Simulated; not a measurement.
# Ce12Al4, a composed functional: a self-consistent calculation at fixed positions

Program: an electronic-structure code (development build), plane waves with its own PAW datasets. The cell is strained, with displaced atoms. It was generated, and needn't be a real material.

## Input

Lengths are in Å, energies in eV and positions fractional. Keys for the starting density, mixing and convergence are left out.

```yaml
crystal:
  lattice:
    - [12.63499422, 0.01096677, -0.12169794]
    - [0.00469728, 5.42334466, -0.01723763]
    - [-0.02929023, -0.02206976, 7.03576265]
  atoms:
    - { symbol: Ce, position: [0.6491588, 0.24578052, 0.48494918] }
    - { symbol: Ce, position: [0.34372129, 0.72782506, 0.52263844] }
    - { symbol: Ce, position: [0.19501717, 0.24803531, 0.04978069] }
    - { symbol: Ce, position: [0.8067929, 0.75731839, 0.95871852] }
    - { symbol: Ce, position: [0.4398838, 0.24834017, 0.78625656] }
    - { symbol: Ce, position: [0.56783636, 0.74252705, 0.21029109] }
    - { symbol: Al, position: [0.15638171, 0.25424736, 0.50494432] }
    - { symbol: Al, position: [0.84239348, 0.75449348, 0.51286967] }
    - { symbol: Ce, position: [0.93282003, 0.23688472, 0.21910156] }
    - { symbol: Ce, position: [0.06485034, 0.74746807, 0.77912175] }
    - { symbol: Al, position: [0.68212776, 0.25328593, 0.94468783] }
    - { symbol: Al, position: [0.30896963, 0.74413017, 0.04084705] }
    - { symbol: Ce, position: [0.40166428, 0.25043784, 0.26868172] }
    - { symbol: Ce, position: [0.59685642, 0.7494149, 0.73388453] }
    - { symbol: Ce, position: [0.92493601, 0.25210989, 0.73327576] }
    - { symbol: Ce, position: [0.07013996, 0.7573796, 0.26153061] }
kpoints:
  mp_grid: { grid: [2, 4, 3], shift: [0.0, 0.0, 0.5] }
magnetization:
  spin_polarized: false
scf:
  occupations: { method: fermi_dirac }
  lower_state_search: "off"
hamiltonian:
  pseudopotentials: { kind: paw }
  xc: { exchange: b88, correlation: pbe }
basis:
  ecutwfc: 420
```

## Result

- Free energy: -81368.9352 eV per cell, -5085.5584 eV per atom (its zero depends on the PAW datasets)
- Energy extrapolated to zero smearing: -81367.7238 eV per cell
- Valence electrons: 156
- k-points at the start of the run: 14
- Spin: not polarised

Electrons near each atom are the smooth valence density's integral over a sphere (radii in Å: Ce 1.40, Al 1.40). The spheres may overlap, only waves up to 11 Å⁻¹ are summed, and the values aren't ionic charges.

| Atom | Electrons |
|---|---|
| Ce 1 | 9.40 |
| Ce 2 | 9.37 |
| Ce 3 | 9.45 |
| Ce 4 | 9.45 |
| Ce 5 | 9.41 |
| Ce 6 | 9.39 |
| Al 7 | 1.84 |
| Al 8 | 1.86 |
| Ce 9 | 9.40 |
| Ce 10 | 9.39 |
| Al 11 | 1.95 |
| Al 12 | 1.93 |
| Ce 13 | 9.51 |
| Ce 14 | 9.52 |
| Ce 15 | 9.42 |
| Ce 16 | 9.43 |

Long-wave Fourier components of the smooth valence density, as its integral over the cell times exp(-iG·r), in electrons:

| h k l | d, Å | Re | Im |
|---|---|---|---|
| 1 0 0 | 12.634 | -2.59 | 0.50 |
| 0 0 1 | 7.035 | 3.64 | 0.49 |
| 2 0 0 | 6.317 | 18.3 | -0.35 |
| 1 0 -1 | 6.183 | 21.2 | 1.06 |
| 1 0 1 | 6.111 | 3.28 | -0.34 |
| 0 1 0 | 5.423 | -0.09 | -0.09 |
| 1 1 0 | 4.987 | -2.13 | 2.27 |
| 1 -1 0 | 4.981 | 5.75 | 0.62 |
| 2 0 -1 | 4.733 | -2.88 | -0.59 |
| 2 0 1 | 4.668 | -5.17 | 0.41 |
| 0 1 -1 | 4.308 | 6.39 | 1.55 |
| 0 1 1 | 4.282 | -4.02 | -0.16 |
| 3 0 0 | 4.212 | 7.53 | 2.02 |
| 2 1 0 | 4.118 | 18.4 | -0.83 |

This state isn't known to be the ground state.
